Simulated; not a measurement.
# Ga12Y2, r2SCAN: a self-consistent calculation at fixed positions

Program: an electronic-structure code (development build), plane waves with its own PAW datasets. The cell is a known structure type with other elements put in, at an estimated volume, with no exact symmetry. It was generated, and needn't be a real material.

## Input

Lengths are in Å, energies in eV and positions fractional. Keys for the starting density, mixing and convergence are left out.

```yaml
crystal:
  lattice:
    - [5.66770541, -0.09269997, -0.02909691]
    - [-0.09269997, 6.01390338, -0.01115069]
    - [-0.03693561, -0.01415429, 7.46616562]
  atoms:
    - { symbol: Ga, position: [0.989258, 0.972384, 0.168885] }
    - { symbol: Ga, position: [0.989145, 0.007374, 0.836817] }
    - { symbol: Ga, position: [0.497882, 0.500108, 0.842753] }
    - { symbol: Ga, position: [0.502113, 0.49277, 0.163146] }
    - { symbol: Ga, position: [0.688093, 0.190685, 0.34433] }
    - { symbol: Ga, position: [0.809002, 0.659101, 0.348236] }
    - { symbol: Ga, position: [0.299059, 0.809154, 0.350608] }
    - { symbol: Ga, position: [0.168315, 0.308435, 0.360017] }
    - { symbol: Ga, position: [0.690833, 0.805698, 0.637572] }
    - { symbol: Ga, position: [0.8258, 0.340782, 0.638385] }
    - { symbol: Ga, position: [0.308671, 0.178792, 0.653069] }
    - { symbol: Ga, position: [0.183746, 0.67342, 0.645802] }
    - { symbol: "Y", position: [0.002431, 0.503425, 0.999822] }
    - { symbol: "Y", position: [0.50658, 0.993219, 0.983295] }
kpoints:
  mp_grid: { grid: [3, 3, 3], shift: [0.0, 0.5, 0.5] }
magnetization:
  spin_polarized: false
scf:
  occupations: { method: fermi_dirac }
  lower_state_search: "off"
hamiltonian:
  pseudopotentials: { kind: paw }
  xc: r2scan
basis:
  ecutwfc: 500
```

## Result

- Free energy: -53206.8941 eV per cell, -3800.4924 eV per atom (its zero depends on the PAW datasets)
- Energy extrapolated to zero smearing: -53206.8343 eV per cell
- Valence electrons: 178
- k-points at the start of the run: 14
- Spin: not polarised

Electrons near each atom are the smooth valence density's integral over a sphere (radii in Å: Ga 1.40, Y 1.40). The spheres may overlap, only waves up to 11 Å⁻¹ are summed, and the values aren't ionic charges.

| Atom | Electrons |
|---|---|
| Ga 1 | 12.37 |
| Ga 2 | 12.33 |
| Ga 3 | 12.37 |
| Ga 4 | 12.39 |
| Ga 5 | 12.16 |
| Ga 6 | 12.22 |
| Ga 7 | 12.13 |
| Ga 8 | 12.10 |
| Ga 9 | 12.11 |
| Ga 10 | 12.10 |
| Ga 11 | 12.16 |
| Ga 12 | 12.13 |
| Y 13 | 8.90 |
| Y 14 | 8.88 |

Long-wave Fourier components of the smooth valence density, as its integral over the cell times exp(-iG·r), in electrons:

| h k l | d, Å | Re | Im |
|---|---|---|---|
| 0 0 1 | 7.466 | -14.5 | -0.46 |
| 0 1 0 | 6.011 | -4.83 | 1.42 |
| 1 0 0 | 5.665 | 3.52 | 1.87 |
| 0 1 -1 | 4.691 | 1.63 | 0.27 |
| 0 1 1 | 4.673 | 2.93 | 1.26 |
| 1 0 -1 | 4.535 | -5.47 | 1.60 |
| 1 0 1 | 4.491 | -0.86 | -0.26 |
| 1 -1 0 | 4.190 | 13.9 | -2.10 |
| 1 1 0 | 4.059 | 13.6 | -1.40 |
| 0 0 2 | 3.733 | -27.4 | 1.37 |
| 1 -1 -1 | 3.661 | 18.6 | -0.72 |
| 1 -1 1 | 3.647 | 13.1 | 2.05 |
| 1 1 -1 | 3.581 | 15.3 | 9.53 |
| 1 1 1 | 3.551 | 17.7 | 0.62 |

This state isn't known to be the ground state.
